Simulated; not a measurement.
# O6Tl6F2C2, r2SCAN: a self-consistent calculation at fixed positions

Program: an electronic-structure code (development build), plane waves with its own PAW datasets. The cell is disordered. It was generated, and needn't be a real material.

## Input

Lengths are in Å, energies in eV and positions fractional. Keys for the starting density, mixing and convergence are left out.

```yaml
crystal:
  lattice:
    - [6.824383, 1.037372, -0.628188]
    - [0.340137, 6.79809, 0.153568]
    - [1.025009, 0.290916, 7.059974]
  atoms:
    - { symbol: O, position: [0.040764, 0.022598, 0.847253] }
    - { symbol: O, position: [0.846324, 0.597496, 0.021314] }
    - { symbol: O, position: [0.734522, 0.601532, 0.61018] }
    - { symbol: O, position: [0.790982, 0.255199, 0.972737] }
    - { symbol: O, position: [0.512314, 0.326911, 0.568118] }
    - { symbol: O, position: [0.171755, 0.479525, 0.58858] }
    - { symbol: Tl, position: [0.16344, 0.885086, 0.202621] }
    - { symbol: Tl, position: [0.400432, 0.598461, 0.84936] }
    - { symbol: Tl, position: [0.271957, 0.350533, 0.228353] }
    - { symbol: Tl, position: [0.660575, 0.960152, 0.787478] }
    - { symbol: F, position: [0.293788, 0.132844, 0.916924] }
    - { symbol: F, position: [0.837613, 0.588946, 0.321043] }
    - { symbol: C, position: [0.448434, 0.724455, 0.468349] }
    - { symbol: C, position: [0.109275, 0.818124, 0.603346] }
    - { symbol: Tl, position: [0.666992, 0.979431, 0.254177] }
    - { symbol: Tl, position: [0.921786, 0.225125, 0.510843] }
kpoints:
  mp_grid: { grid: [3, 3, 3], shift: [0.5, 0.5, 0.0] }
magnetization:
  spin_polarized: false
scf:
  occupations: { method: fermi_dirac }
  lower_state_search: "off"
hamiltonian:
  pseudopotentials: { kind: paw }
  xc: r2scan
basis:
  ecutwfc: 500
```

## Result

- Free energy: -74248.8181 eV per cell, -4640.5511 eV per atom (its zero depends on the PAW datasets)
- Energy extrapolated to zero smearing: -74248.6225 eV per cell
- Valence electrons: 136
- k-points at the start of the run: 14
- Spin: not polarised

Electrons near each atom are the smooth valence density's integral over a sphere (radii in Å: O 0.95, Tl 1.40, F 0.96, C 1.06). The spheres may overlap, only waves up to 11 Å⁻¹ are summed, and the values aren't ionic charges.

| Atom | Electrons |
|---|---|
| O 1 | 5.24 |
| O 2 | 5.17 |
| O 3 | 5.24 |
| O 4 | 5.21 |
| O 5 | 5.27 |
| O 6 | 5.25 |
| Tl 7 | 11.12 |
| Tl 8 | 11.10 |
| Tl 9 | 11.11 |
| Tl 10 | 11.07 |
| F 11 | 6.59 |
| F 12 | 6.52 |
| C 13 | 2.92 |
| C 14 | 2.91 |
| Tl 15 | 11.11 |
| Tl 16 | 11.08 |

Long-wave Fourier components of the smooth valence density, as its integral over the cell times exp(-iG·r), in electrons:

| h k l | d, Å | Re | Im |
|---|---|---|---|
| 0 0 1 | 7.115 | -0.65 | 0.54 |
| 1 0 0 | 6.789 | 1.29 | 3.03 |
| 0 1 0 | 6.663 | 3.67 | -2.52 |
| 1 1 0 | 5.295 | -0.10 | 2.68 |
| 1 0 1 | 5.026 | -8.83 | -15.8 |
| 0 1 1 | 5.016 | 11.2 | 1.38 |
| 1 0 -1 | 4.805 | -0.49 | 1.59 |
| 0 1 -1 | 4.724 | 11.2 | 4.95 |
| 1 1 1 | 4.427 | 2.46 | 12.2 |
| 1 -1 0 | 4.353 | 6.10 | 10.0 |
| 1 1 -1 | 4.089 | -3.98 | -11.3 |
| 1 -1 -1 | 3.731 | 13.5 | -10.1 |
| 1 -1 1 | 3.696 | -6.95 | -3.55 |
| 0 0 2 | 3.558 | -8.11 | 4.63 |

This state isn't known to be the ground state.
